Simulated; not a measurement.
# LaPtGe3, PBE: a self-consistent calculation at fixed positions

Program: an electronic-structure code (development build), plane waves with its own PAW datasets. The cell is a known structure type with other elements put in, then strained and with its atoms displaced. It was generated, and needn't be a real material.

## Input

Lengths are in Å, energies in eV and positions fractional. Keys for the starting density, mixing and convergence are left out.

```yaml
crystal:
  lattice:
    - [0.3141, 4.508705, 0.117701]
    - [4.547883, 0.3141, 0.179856]
    - [2.228249, 2.278724, -5.12541]
  atoms:
    - { symbol: La, position: [0.991061, 0.996242, 0.989207] }
    - { symbol: Pt, position: [0.640649, 0.658057, 0.698267] }
    - { symbol: Ge, position: [0.348423, 0.398977, 0.220474] }
    - { symbol: Ge, position: [0.769423, 0.266142, 0.473991] }
    - { symbol: Ge, position: [0.219442, 0.779408, 0.480555] }
kpoints:
  mp_grid: { grid: [4, 4, 4], shift: [0.5, 0.5, 0.5] }
magnetization:
  spin_polarized: false
scf:
  occupations: { method: fermi_dirac }
  lower_state_search: "off"
hamiltonian:
  pseudopotentials: { kind: paw }
  xc: pbe
basis:
  ecutwfc: 420
```

## Result

- Free energy: -31661.0982 eV per cell, -6332.2196 eV per atom (its zero depends on the PAW datasets)
- Energy extrapolated to zero smearing: -31661.0581 eV per cell
- Valence electrons: 71
- k-points at the start of the run: 32
- Spin: not polarised

Electrons near each atom are the smooth valence density's integral over a sphere (radii in Å: La 1.40, Pt 1.40, Ge 1.40). The spheres may overlap, only waves up to 11 Å⁻¹ are summed, and the values aren't ionic charges.

| Atom | Electrons |
|---|---|
| La 1 | 8.17 |
| Pt 2 | 17.09 |
| Ge 3 | 13.02 |
| Ge 4 | 13.07 |
| Ge 5 | 13.07 |

Long-wave Fourier components of the smooth valence density, as its integral over the cell times exp(-iG·r), in electrons:

| h k l | d, Å | Re | Im |
|---|---|---|---|
| 0 0 1 | 5.258 | -19.1 | -0.54 |
| 0 1 0 | 4.255 | -9.53 | 4.91 |
| 1 0 0 | 4.182 | -5.59 | 1.90 |
| 1 0 1 | 4.054 | -14.4 | -6.61 |
| 0 1 1 | 4.037 | -12.0 | -2.46 |
| 1 1 1 | 3.414 | 6.50 | 2.31 |
| 1 1 0 | 2.986 | 19.6 | -2.39 |
| 1 -1 0 | 2.979 | 5.01 | 0.93 |
| 0 1 -1 | 2.870 | 17.5 | -5.94 |
| 1 0 -1 | 2.819 | 16.3 | -2.80 |
| 1 1 2 | 2.755 | 21.4 | 4.77 |
| 1 0 2 | 2.703 | 16.8 | 7.82 |
| 0 1 2 | 2.674 | 18.5 | 5.11 |
| 0 0 2 | 2.629 | 4.20 | -3.46 |

This state isn't known to be the ground state.
